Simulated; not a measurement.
# Pb2Sr2, PBE: a self-consistent calculation at fixed positions

Program: an electronic-structure code (development build), plane waves with its own PAW datasets. The cell is strained, with displaced atoms. It was generated, and needn't be a real material.

## Input

Lengths are in Å, energies in eV and positions fractional. Keys for the starting density, mixing and convergence are left out.

```yaml
crystal:
  lattice:
    - [4.991504, 0.018861, 0.004941]
    - [2.472768, -6.293175, -0.128263]
    - [-0.004577, -0.099371, -4.571812]
  atoms:
    - { symbol: Pb, position: [0.472358, 0.12208, 0.820448] }
    - { symbol: Pb, position: [0.579779, 0.815046, 0.232561] }
    - { symbol: Sr, position: [0.104129, 0.767733, 0.734325] }
    - { symbol: Sr, position: [0.858157, 0.258504, 0.251266] }
kpoints:
  mp_grid: { grid: [4, 3, 4], shift: [0.5, 0.0, 0.5] }
magnetization:
  spin_polarized: false
scf:
  occupations: { method: fermi_dirac }
  lower_state_search: "off"
hamiltonian:
  pseudopotentials: { kind: paw }
  xc: pbe
basis:
  ecutwfc: 420
```

## Result

- Free energy: -30902.4934 eV per cell, -7725.6234 eV per atom (its zero depends on the PAW datasets)
- Energy extrapolated to zero smearing: -30902.4621 eV per cell
- Valence electrons: 48
- k-points at the start of the run: 24
- Spin: not polarised

Electrons near each atom are the smooth valence density's integral over a sphere (radii in Å: Pb 1.40, Sr 1.40). The spheres may overlap, only waves up to 11 Å⁻¹ are summed, and the values aren't ionic charges.

| Atom | Electrons |
|---|---|
| Pb 1 | 12.23 |
| Pb 2 | 12.22 |
| Sr 3 | 8.06 |
| Sr 4 | 8.03 |

Long-wave Fourier components of the smooth valence density, as its integral over the cell times exp(-iG·r), in electrons:

| h k l | d, Å | Re | Im |
|---|---|---|---|
| 0 1 0 | 6.298 | 13.9 | 2.65 |
| 1 0 0 | 4.652 | -9.91 | 4.39 |
| 1 1 0 | 4.629 | -7.26 | -0.21 |
| 0 0 1 | 4.569 | 4.91 | -0.95 |
| 0 1 1 | 3.775 | 5.99 | 0.99 |
| 0 1 -1 | 3.626 | 0.25 | -5.56 |
| 1 0 -1 | 3.288 | -16.8 | -0.59 |
| 1 1 1 | 3.275 | -20.1 | 1.13 |
| 1 0 1 | 3.232 | 7.45 | 0.73 |
| 1 1 -1 | 3.229 | 12.0 | 1.06 |
| 1 -1 0 | 3.225 | -10.6 | 0.17 |
| 1 2 0 | 3.201 | -6.28 | 0.42 |
| 0 2 0 | 3.149 | -14.9 | -0.57 |
| 1 -1 -1 | 2.678 | -18.3 | 1.67 |

This state isn't known to be the ground state.
